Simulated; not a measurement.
# Ni2Se2, PBE: a self-consistent calculation at fixed positions

Program: an electronic-structure code (development build), plane waves with its own PAW datasets. The cell is a known structure type with other elements put in, at an estimated volume. It was generated, and needn't be a real material.

## Input

Lengths are in Å, energies in eV and positions fractional. Keys for the starting density, mixing and convergence are left out.

```yaml
crystal:
  lattice:
    - [3.467781, 0.0, 0.0]
    - [0.0, 3.467781, 0.0]
    - [0.0, 0.0, 6.096099]
  atoms:
    - { symbol: Ni, position: [0.0, 0.5, 0.0], spin: 1.22, spin_axis: [0.0, 0.0, 1.0] }
    - { symbol: Ni, position: [0.5, 0.0, 0.5], spin: 1.22, spin_axis: [0.86603, 0.0, -0.5] }
    - { symbol: Se, position: [0.0, 0.0, 0.25] }
    - { symbol: Se, position: [0.0, 0.0, 0.75] }
kpoints:
  mp_grid: { grid: [5, 5, 3], shift: [0.5, 0.5, 0.0] }
magnetization:
  noncollinear: true
  spin_orbit: false
scf:
  occupations: { method: gaussian, width: 0.0433 }
hamiltonian:
  pseudopotentials: { kind: paw }
  xc: pbe
basis:
  ecutwfc: 420
```

## Result

The moments were held by a constraint that the input above leaves out: spin_locking {"lock_directions": true}.

- Free energy: -22618.2688 eV per cell, -5654.5672 eV per atom (its zero depends on the PAW datasets)
- Energy extrapolated to zero smearing: -22618.2668 eV per cell
- Valence electrons: 68
- k-points at the start of the run: 12
- Spin: spinor wavefunctions, with every site's spin moment under 0.01 μB

Electrons near each atom are the smooth valence density's integral over a sphere (radii in Å: Ni 1.38, Se 1.40). The spheres may overlap, only waves up to 11 Å⁻¹ are summed, and the values aren't ionic charges.

| Atom | Electrons |
|---|---|
| Ni 1 | 17.83 |
| Ni 2 | 17.83 |
| Se 3 | 15.25 |
| Se 4 | 15.25 |

Long-wave Fourier components of the smooth valence density, as its integral over the cell times exp(-iG·r), in electrons:

| h k l | d, Å | Re | Im |
|---|---|---|---|
| 0 1 0 | 3.468 | 23.5 | 0.00 |
| 1 0 0 | 3.468 | 23.5 | 0.00 |
| 0 0 2 | 3.048 | 5.42 | 0.00 |
| 0 1 1 | 3.014 | -27.3 | 0.00 |
| 0 1 -1 | 3.014 | -27.3 | 0.00 |
| 1 0 1 | 3.014 | 27.3 | 0.00 |
| 1 0 -1 | 3.014 | 27.3 | 0.00 |
| 1 1 0 | 2.452 | -5.60 | 0.00 |
| 1 -1 0 | 2.452 | -5.60 | 0.00 |
| 0 1 2 | 2.289 | -17.7 | 0.00 |
| 0 1 -2 | 2.289 | -17.7 | 0.00 |
| 1 0 2 | 2.289 | -17.7 | 0.00 |
| 1 0 -2 | 2.289 | -17.7 | 0.00 |
| 1 1 2 | 1.911 | -35.1 | 0.00 |
